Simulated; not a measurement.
# HgRu2Si2, a composed functional: a self-consistent calculation at fixed positions

Program: an electronic-structure code (development build), plane waves with its own PAW datasets. The cell is a known structure type with other elements put in, at an estimated volume. It was generated, and needn't be a real material.

## Input

Lengths are in Å, energies in eV and positions fractional. Keys for the starting density, mixing and convergence are left out.

```yaml
crystal:
  lattice:
    - [0.0, 4.178665, 0.0]
    - [4.178665, 0.0, 0.0]
    - [2.089333, 2.089333, -4.754231]
  atoms:
    - { symbol: Hg, position: [0.0, 0.0, 0.0] }
    - { symbol: Ru, position: [0.75, 0.25, 0.5] }
    - { symbol: Ru, position: [0.25, 0.75, 0.5] }
    - { symbol: Si, position: [0.354, 0.354, 0.292] }
    - { symbol: Si, position: [0.646, 0.646, 0.708] }
kpoints:
  mp_grid: { grid: [5, 5, 4], shift: [0.5, 0.5, 0.5] }
magnetization:
  spin_polarized: false
scf:
  occupations: { method: cold, width: 0.0146 }
  lower_state_search: "off"
hamiltonian:
  pseudopotentials: { kind: paw }
  xc: { exchange: slater, correlation: lyp }
basis:
  ecutwfc: 420
```

## Result

- Free energy: -26017.6444 eV per cell, -5203.5289 eV per atom (its zero depends on the PAW datasets)
- Energy extrapolated to zero smearing: -26017.6443 eV per cell
- Valence electrons: 60
- k-points at the start of the run: 30
- Spin: not polarised

Electrons near each atom are the smooth valence density's integral over a sphere (radii in Å: Hg 1.40, Ru 1.40, Si 1.40). The spheres may overlap, only waves up to 11 Å⁻¹ are summed, and the values aren't ionic charges.

| Atom | Electrons |
|---|---|
| Hg 1 | 18.45 |
| Ru 2 | 15.54 |
| Ru 3 | 15.54 |
| Si 4 | 4.00 |
| Si 5 | 4.00 |

Long-wave Fourier components of the smooth valence density, as its integral over the cell times exp(-iG·r), in electrons:

| h k l | d, Å | Re | Im |
|---|---|---|---|
| 0 0 1 | 4.754 | -10.8 | 0.00 |
| 0 1 1 | 3.825 | 12.5 | 0.00 |
| 1 0 1 | 3.825 | 12.5 | 0.00 |
| 0 1 0 | 3.825 | 12.5 | 0.00 |
| 1 0 0 | 3.825 | 12.5 | 0.00 |
| 1 1 1 | 2.955 | -4.77 | 0.00 |
| 1 -1 0 | 2.955 | -4.77 | 0.00 |
| 0 1 2 | 2.525 | 11.7 | 0.00 |
| 0 1 -1 | 2.525 | 11.7 | 0.00 |
| 1 0 2 | 2.525 | 11.7 | 0.00 |
| 1 0 -1 | 2.525 | 11.7 | 0.00 |
| 1 1 0 | 2.510 | 26.1 | 0.00 |
| 1 1 2 | 2.510 | 26.1 | 0.00 |
| 1 -1 1 | 2.510 | 26.1 | 0.00 |

This state isn't known to be the ground state.
